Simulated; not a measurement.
# In4Ba, r2SCAN: a self-consistent calculation at fixed positions

Program: an electronic-structure code (development build), plane waves with its own PAW datasets. The cell is a known structure type with other elements put in, then strained and with its atoms displaced. It was generated, and needn't be a real material.

## Input

Lengths are in Å, energies in eV and positions fractional. Keys for the starting density, mixing and convergence are left out.

```yaml
crystal:
  lattice:
    - [-0.054871, 5.106889, 0.18382]
    - [5.016221, -0.054871, 0.152691]
    - [2.29969, 2.308126, -5.777077]
  atoms:
    - { symbol: In, position: [0.790287, 0.266315, 0.47674] }
    - { symbol: In, position: [0.282576, 0.691997, 0.48775] }
    - { symbol: In, position: [0.398451, 0.398143, 0.200806] }
    - { symbol: In, position: [0.586941, 0.612206, 0.756135] }
    - { symbol: Ba, position: [0.984375, 0.994929, 0.014647] }
kpoints:
  mp_grid: { grid: [4, 4, 3], shift: [0.0, 0.0, 0.5] }
magnetization:
  spin_polarized: false
scf:
  occupations: { method: gaussian, width: 0.1482 }
  lower_state_search: "off"
hamiltonian:
  pseudopotentials: { kind: paw }
  xc: r2scan
basis:
  ecutwfc: 500
```

## Result

- Free energy: -28413.6293 eV per cell, -5682.7259 eV per atom (its zero depends on the PAW datasets)
- Energy extrapolated to zero smearing: -28413.6186 eV per cell
- Valence electrons: 62
- k-points at the start of the run: 26
- Spin: not polarised

Electrons near each atom are the smooth valence density's integral over a sphere (radii in Å: In 1.40, Ba 1.40). The spheres may overlap, only waves up to 11 Å⁻¹ are summed, and the values aren't ionic charges.

| Atom | Electrons |
|---|---|
| In 1 | 11.45 |
| In 2 | 11.52 |
| In 3 | 11.59 |
| In 4 | 11.59 |
| Ba 5 | 7.34 |

Long-wave Fourier components of the smooth valence density, as its integral over the cell times exp(-iG·r), in electrons:

| h k l | d, Å | Re | Im |
|---|---|---|---|
| 0 0 1 | 5.925 | -11.0 | -2.62 |
| 1 0 0 | 4.811 | -10.4 | -0.27 |
| 0 1 0 | 4.719 | -14.5 | 0.09 |
| 1 0 1 | 4.561 | -7.64 | -2.50 |
| 0 1 1 | 4.514 | -5.29 | -0.96 |
| 1 -1 0 | 3.617 | 5.81 | 7.73 |
| 1 1 1 | 3.528 | 4.36 | 2.46 |
| 1 0 -1 | 3.239 | 9.45 | 0.46 |
| 0 1 -1 | 3.200 | 15.6 | -0.72 |
| 1 1 0 | 3.166 | 23.7 | -0.96 |
| 1 -1 -1 | 3.098 | 21.1 | -6.61 |
| 1 -1 1 | 3.077 | 19.5 | -3.47 |
| 1 0 2 | 3.016 | 11.2 | 2.52 |
| 0 1 2 | 3.012 | 8.78 | 0.50 |

This state isn't known to be the ground state.
